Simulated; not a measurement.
# Sb2Bi2Mg2, r2SCAN: a self-consistent calculation at fixed positions

Program: an electronic-structure code (development build), plane waves with its own PAW datasets. The cell is a known structure type with other elements put in, at an estimated volume. It was generated, and needn't be a real material.

## Input

Lengths are in Å, energies in eV and positions fractional. Keys for the starting density, mixing and convergence are left out.

```yaml
crystal:
  lattice:
    - [4.69536, 0.0, 0.0]
    - [0.0, 4.69536, 0.0]
    - [0.0, 0.0, 7.318961]
  atoms:
    - { symbol: Sb, position: [0.25, 0.25, 0.7292] }
    - { symbol: Sb, position: [0.75, 0.75, 0.2708] }
    - { symbol: Bi, position: [0.75, 0.25, 0.0] }
    - { symbol: Bi, position: [0.25, 0.75, 0.0] }
    - { symbol: Mg, position: [0.25, 0.25, 0.333] }
    - { symbol: Mg, position: [0.75, 0.75, 0.667] }
kpoints:
  mp_grid: { grid: [4, 4, 3], shift: [0.5, 0.5, 0.0] }
magnetization:
  spin_polarized: false
scf:
  occupations: { method: fermi_dirac }
  lower_state_search: "off"
hamiltonian:
  pseudopotentials: { kind: paw }
  xc: r2scan
basis:
  ecutwfc: 500
```

## Result

- Free energy: -41671.3931 eV per cell, -6945.2322 eV per atom (its zero depends on the PAW datasets)
- Energy extrapolated to zero smearing: -41671.3530 eV per cell
- Valence electrons: 80
- k-points at the start of the run: 6
- Spin: not polarised

Electrons near each atom are the smooth valence density's integral over a sphere (radii in Å: Sb 1.40, Bi 1.40, Mg 1.40). The spheres may overlap, only waves up to 11 Å⁻¹ are summed, and the values aren't ionic charges.

| Atom | Electrons |
|---|---|
| Sb 1 | 13.15 |
| Sb 2 | 13.15 |
| Bi 3 | 12.88 |
| Bi 4 | 12.88 |
| Mg 5 | 8.73 |
| Mg 6 | 8.73 |

Long-wave Fourier components of the smooth valence density, as its integral over the cell times exp(-iG·r), in electrons:

| h k l | d, Å | Re | Im |
|---|---|---|---|
| 0 0 1 | 7.319 | 13.7 | 0.00 |
| 0 1 1 | 3.952 | 7.79 | 0.00 |
| 0 1 -1 | 3.952 | -7.79 | 0.00 |
| 1 0 1 | 3.952 | 7.79 | 0.00 |
| 1 0 -1 | 3.952 | -7.79 | 0.00 |
| 0 0 2 | 3.659 | -8.45 | 0.00 |
| 1 1 0 | 3.320 | -16.5 | 0.00 |
| 1 -1 0 | 3.320 | 16.5 | 0.00 |
| 1 1 1 | 3.024 | 25.2 | 0.00 |
| 1 1 -1 | 3.024 | 25.2 | 0.00 |
| 1 -1 1 | 3.024 | -25.2 | 0.00 |
| 1 -1 -1 | 3.024 | -25.2 | 0.00 |
| 0 1 2 | 2.886 | 7.43 | 0.00 |
| 0 1 -2 | 2.886 | -7.43 | 0.00 |

This state isn't known to be the ground state.
